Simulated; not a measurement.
# Na2O8V2Ca2, PBE: a self-consistent calculation at fixed positions

Program: an electronic-structure code (development build), plane waves with its own PAW datasets. The cell is strained, with displaced atoms. It was generated, and needn't be a real material.

## Input

Lengths are in Å, energies in eV and positions fractional. Keys for the starting density, mixing and convergence are left out.

```yaml
crystal:
  lattice:
    - [2.79290205, 4.5522678, 0.0904528]
    - [3.01991621, -4.69600665, 0.05815118]
    - [-0.18065781, -0.02486405, -7.16185046]
  atoms:
    - { symbol: Na, position: [0.49879397, 0.49713778, 0.9964803] }
    - { symbol: Na, position: [0.50153229, 0.4973003, 0.50058913] }
    - { symbol: O, position: [0.25132117, 0.75082483, 0.44130914] }
    - { symbol: O, position: [0.75006254, 0.25048907, 0.93873621] }
    - { symbol: O, position: [0.74919883, 0.25253147, 0.55778965] }
    - { symbol: O, position: [0.24572578, 0.7469288, 0.06214329] }
    - { symbol: O, position: [0.70807864, 0.82259624, 0.75191296] }
    - { symbol: O, position: [0.28687571, 0.18022901, 0.24509926] }
    - { symbol: O, position: [0.82053733, 0.71244334, 0.24524056] }
    - { symbol: O, position: [0.18520075, 0.2940167, 0.75307252] }
    - { symbol: V, position: [0.84589227, 0.15319306, 0.74994436] }
    - { symbol: V, position: [0.15488124, 0.8405369, 0.245835] }
    - { symbol: Ca, position: [0.17293766, 0.83224177, 0.74998066] }
    - { symbol: Ca, position: [0.83012236, 0.16992808, 0.24909352] }
kpoints:
  mp_grid: { grid: [4, 4, 3], shift: [0.0, 0.0, 0.0] }
magnetization:
  spin_polarized: false
scf:
  occupations: { method: methfessel_paxton, width: 0.0709 }
  lower_state_search: "off"
hamiltonian:
  pseudopotentials: { kind: paw }
  xc: pbe
basis:
  ecutwfc: 420
```

## Result

- Free energy: -16985.0826 eV per cell, -1213.2202 eV per atom (its zero depends on the PAW datasets)
- Energy extrapolated to zero smearing: -16985.0826 eV per cell
- Valence electrons: 112
- k-points at the start of the run: 26
- Spin: not polarised

Electrons near each atom are the smooth valence density's integral over a sphere (radii in Å: Na 1.40, O 0.95, V 1.40, Ca 1.40). The spheres may overlap, only waves up to 11 Å⁻¹ are summed, and the values aren't ionic charges.

| Atom | Electrons |
|---|---|
| Na 1 | 8.43 |
| Na 2 | 8.40 |
| O 3 | 5.79 |
| O 4 | 5.81 |
| O 5 | 5.79 |
| O 6 | 5.87 |
| O 7 | 5.77 |
| O 8 | 5.73 |
| O 9 | 5.82 |
| O 10 | 5.80 |
| V 11 | 16.05 |
| V 12 | 16.24 |
| Ca 13 | 8.41 |
| Ca 14 | 8.43 |

Long-wave Fourier components of the smooth valence density, as its integral over the cell times exp(-iG·r), in electrons:

| h k l | d, Å | Re | Im |
|---|---|---|---|
| 0 0 1 | 7.155 | 0.77 | 0.14 |
| 0 1 0 | 5.027 | 5.38 | -0.12 |
| 1 0 0 | 4.807 | 5.26 | -0.22 |
| 1 -1 0 | 4.620 | -5.14 | -0.03 |
| 0 1 -1 | 4.192 | -12.6 | 0.05 |
| 1 0 -1 | 4.080 | 12.8 | 0.31 |
| 0 1 1 | 4.039 | 12.7 | 0.19 |
| 1 0 1 | 3.906 | -11.8 | -0.97 |
| 1 -1 -1 | 3.897 | 19.9 | -0.54 |
| 1 -1 1 | 3.865 | -19.1 | 0.27 |
| 0 0 2 | 3.577 | -22.0 | -0.58 |
| 0 1 -2 | 2.970 | -30.3 | 0.01 |
| 1 0 -2 | 2.937 | -28.6 | 0.87 |
| 1 1 0 | 2.901 | 40.5 | 0.67 |

This state isn't known to be the ground state.
